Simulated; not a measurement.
# OH2, r2SCAN: a self-consistent calculation at fixed positions

Program: an electronic-structure code (development build), plane waves with its own PAW datasets. The system is an isolated atom, molecule or cluster in a periodic box.

## Input

Lengths are in Å, energies in eV and positions fractional. Keys for the starting density, mixing and convergence are left out.

```yaml
crystal:
  lattice:
    - [11.848101, 0.0, 0.0]
    - [0.0, 12.832464, 0.0]
    - [0.0, 0.0, 12.534483]
  atoms:
    - { symbol: O, position: [0.504014334, 0.52190863, 0.462731146] }
    - { symbol: H, position: [0.489537995, 0.451986125, 0.466402855] }
    - { symbol: H, position: [0.510462005, 0.548013875, 0.537268854] }
kpoints:
  mp_grid: { grid: [1, 1, 1], shift: [0.0, 0.0, 0.0] }
magnetization:
  spin_polarized: false
scf:
  occupations: { method: fermi_dirac }
  lower_state_search: "off"
hamiltonian:
  pseudopotentials: { kind: paw }
  xc: r2scan
basis:
  ecutwfc: 500
```

## Result

- Free energy: -600.2740 eV per cell, -200.0913 eV per atom (its zero depends on the PAW datasets)
- Energy extrapolated to zero smearing: -600.2740 eV per cell
- Valence electrons: 8
- k-points at the start of the run: 1
- Spin: not polarised

Electrons near each atom are the smooth valence density's integral over a sphere (radii in Å: O 0.95, H 0.66). The spheres may overlap, only waves up to 11 Å⁻¹ are summed, and the values aren't ionic charges.

| Atom | Electrons |
|---|---|
| O 1 | 6.01 |
| H 2 | 1.20 |
| H 3 | 0.98 |

Long-wave Fourier components of the smooth valence density, as its integral over the cell times exp(-iG·r), in electrons:

| h k l | d, Å | Re | Im |
|---|---|---|---|
| 0 1 0 | 12.832 | -7.72 | 0.90 |
| 0 0 1 | 12.534 | -7.62 | -1.49 |
| 1 0 0 | 11.848 | -7.77 | 0.16 |
| 0 1 1 | 8.967 | 7.49 | 0.60 |
| 0 1 -1 | 8.967 | 7.21 | -2.30 |
| 1 1 0 | 8.705 | 7.47 | -1.03 |
| 1 -1 0 | 8.705 | 7.54 | 0.71 |
| 1 0 1 | 8.610 | 7.43 | 1.30 |
| 1 0 -1 | 8.610 | 7.38 | -1.61 |
| 1 1 1 | 7.150 | -7.27 | -0.43 |
| 1 1 -1 | 7.150 | -6.96 | 2.38 |
| 1 -1 1 | 7.150 | -7.07 | -2.09 |
| 1 -1 -1 | 7.150 | -7.30 | 0.74 |
| 0 2 0 | 6.416 | 6.94 | -1.67 |

This state isn't known to be the ground state.
